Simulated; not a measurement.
# Au2SrSi2, PBE: a self-consistent calculation at fixed positions

Program: an electronic-structure code (development build), plane waves with its own PAW datasets. The cell is strained, with displaced atoms. It was generated, and needn't be a real material.

## Input

Lengths are in Å, energies in eV and positions fractional. Keys for the starting density, mixing and convergence are left out.

```yaml
crystal:
  lattice:
    - [0.068386, 4.606677, -0.095827]
    - [4.387414, 0.068386, 0.013001]
    - [2.212817, 2.448709, -5.101135]
  atoms:
    - { symbol: Au, position: [0.742094, 0.264444, 0.501651] }
    - { symbol: Au, position: [0.256682, 0.749175, 0.493402] }
    - { symbol: Sr, position: [0.978211, 0.97104, 0.014549] }
    - { symbol: Si, position: [0.370109, 0.366501, 0.263697] }
    - { symbol: Si, position: [0.637964, 0.640905, 0.703334] }
kpoints:
  mp_grid: { grid: [5, 5, 4], shift: [0.5, 0.0, 0.5] }
magnetization:
  spin_polarized: false
scf:
  occupations: { method: fermi_dirac }
  lower_state_search: "off"
hamiltonian:
  pseudopotentials: { kind: paw }
  xc: pbe
basis:
  ecutwfc: 420
```

## Result

- Free energy: -31116.3483 eV per cell, -6223.2697 eV per atom (its zero depends on the PAW datasets)
- Energy extrapolated to zero smearing: -31116.3167 eV per cell
- Valence electrons: 56
- k-points at the start of the run: 50
- Spin: not polarised

Electrons near each atom are the smooth valence density's integral over a sphere (radii in Å: Au 1.40, Sr 1.40, Si 1.40). The spheres may overlap, only waves up to 11 Å⁻¹ are summed, and the values aren't ionic charges.

| Atom | Electrons |
|---|---|
| Au 1 | 18.09 |
| Au 2 | 18.07 |
| Sr 3 | 8.06 |
| Si 4 | 3.39 |
| Si 5 | 3.54 |

Long-wave Fourier components of the smooth valence density, as its integral over the cell times exp(-iG·r), in electrons:

| h k l | d, Å | Re | Im |
|---|---|---|---|
| 0 0 1 | 5.056 | -25.4 | -1.25 |
| 1 0 1 | 4.258 | 4.44 | 0.10 |
| 1 0 0 | 4.122 | 2.16 | 0.93 |
| 0 1 0 | 4.034 | 2.14 | 1.25 |
| 0 1 1 | 4.014 | 5.82 | 0.31 |
| 1 1 1 | 3.225 | -17.4 | 1.88 |
| 1 -1 0 | 3.127 | -17.0 | -1.36 |
| 1 0 2 | 2.777 | 5.72 | 0.07 |
| 1 1 2 | 2.750 | 25.2 | 0.31 |
| 1 -1 1 | 2.701 | 24.7 | 0.75 |
| 1 1 0 | 2.688 | 24.6 | 0.41 |
| 0 1 -1 | 2.682 | 5.48 | 0.89 |
| 1 0 -1 | 2.665 | 6.47 | 0.71 |
| 0 1 2 | 2.664 | 3.01 | 0.25 |

This state isn't known to be the ground state.
